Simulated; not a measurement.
# Ag4Ir4Ca2, r2SCAN: a self-consistent calculation at fixed positions

Program: an electronic-structure code (development build), plane waves with its own PAW datasets. The cell is a known structure type with other elements put in, at an estimated volume. It was generated, and needn't be a real material.

## Input

Lengths are in Å, energies in eV and positions fractional. Keys for the starting density, mixing and convergence are left out.

```yaml
crystal:
  lattice:
    - [0.0, 5.203924, 3.30382]
    - [0.0, -5.203924, 3.30382]
    - [6.0303, 0.0, -3.30382]
  atoms:
    - { symbol: Ag, position: [0.3202, 0.6798, 0.0] }
    - { symbol: Ag, position: [0.6798, 0.3202, 0.0] }
    - { symbol: Ag, position: [0.4298, 0.5702, 0.5] }
    - { symbol: Ag, position: [0.0702, 0.9298, 0.5] }
    - { symbol: Ir, position: [0.371, 0.371, 0.742] }
    - { symbol: Ir, position: [0.629, 0.629, 0.258] }
    - { symbol: Ir, position: [0.379, 0.879, 0.758] }
    - { symbol: Ir, position: [0.121, 0.621, 0.242] }
    - { symbol: Ca, position: [0.0, 0.0, 0.0] }
    - { symbol: Ca, position: [0.75, 0.25, 0.5] }
kpoints:
  mp_grid: { grid: [4, 4, 3], shift: [0.5, 0.5, 0.5] }
magnetization:
  spin_polarized: false
scf:
  occupations: { method: gaussian, width: 0.0536 }
  lower_state_search: "off"
hamiltonian:
  pseudopotentials: { kind: paw }
  xc: r2scan
basis:
  ecutwfc: 500
```

## Result

- Free energy: -81842.3170 eV per cell, -8184.2317 eV per atom (its zero depends on the PAW datasets)
- Energy extrapolated to zero smearing: -81842.3037 eV per cell
- Valence electrons: 164
- k-points at the start of the run: 16
- Spin: not polarised

Electrons near each atom are the smooth valence density's integral over a sphere (radii in Å: Ag 1.40, Ir 1.40, Ca 1.40). The spheres may overlap, only waves up to 11 Å⁻¹ are summed, and the values aren't ionic charges.

| Atom | Electrons |
|---|---|
| Ag 1 | 18.83 |
| Ag 2 | 18.83 |
| Ag 3 | 18.83 |
| Ag 4 | 18.83 |
| Ir 5 | 16.30 |
| Ir 6 | 16.30 |
| Ir 7 | 16.30 |
| Ir 8 | 16.30 |
| Ca 9 | 8.26 |
| Ca 10 | 8.26 |

Long-wave Fourier components of the smooth valence density, as its integral over the cell times exp(-iG·r), in electrons:

| h k l | d, Å | Re | Im |
|---|---|---|---|
| 0 1 0 | 5.063 | -25.5 | 25.5 |
| 0 1 -1 | 5.063 | -25.5 | -25.5 |
| 1 0 0 | 5.063 | -25.5 | -25.5 |
| 1 0 -1 | 5.063 | -25.5 | 25.5 |
| 1 -1 1 | 3.940 | -26.7 | 0.00 |
| 1 -1 -1 | 3.940 | -26.7 | 0.00 |
| 0 1 1 | 3.261 | 10.9 | 10.9 |
| 0 1 -2 | 3.261 | 10.9 | -10.9 |
| 1 0 1 | 3.261 | 10.9 | -10.9 |
| 1 0 -2 | 3.261 | 10.9 | 10.9 |
| 0 0 2 | 3.015 | 21.8 | 0.00 |
| 1 -2 0 | 2.977 | 16.1 | -16.1 |
| 1 -2 1 | 2.977 | 16.1 | 16.1 |
| 2 -1 0 | 2.977 | 16.1 | -16.1 |

This state isn't known to be the ground state.
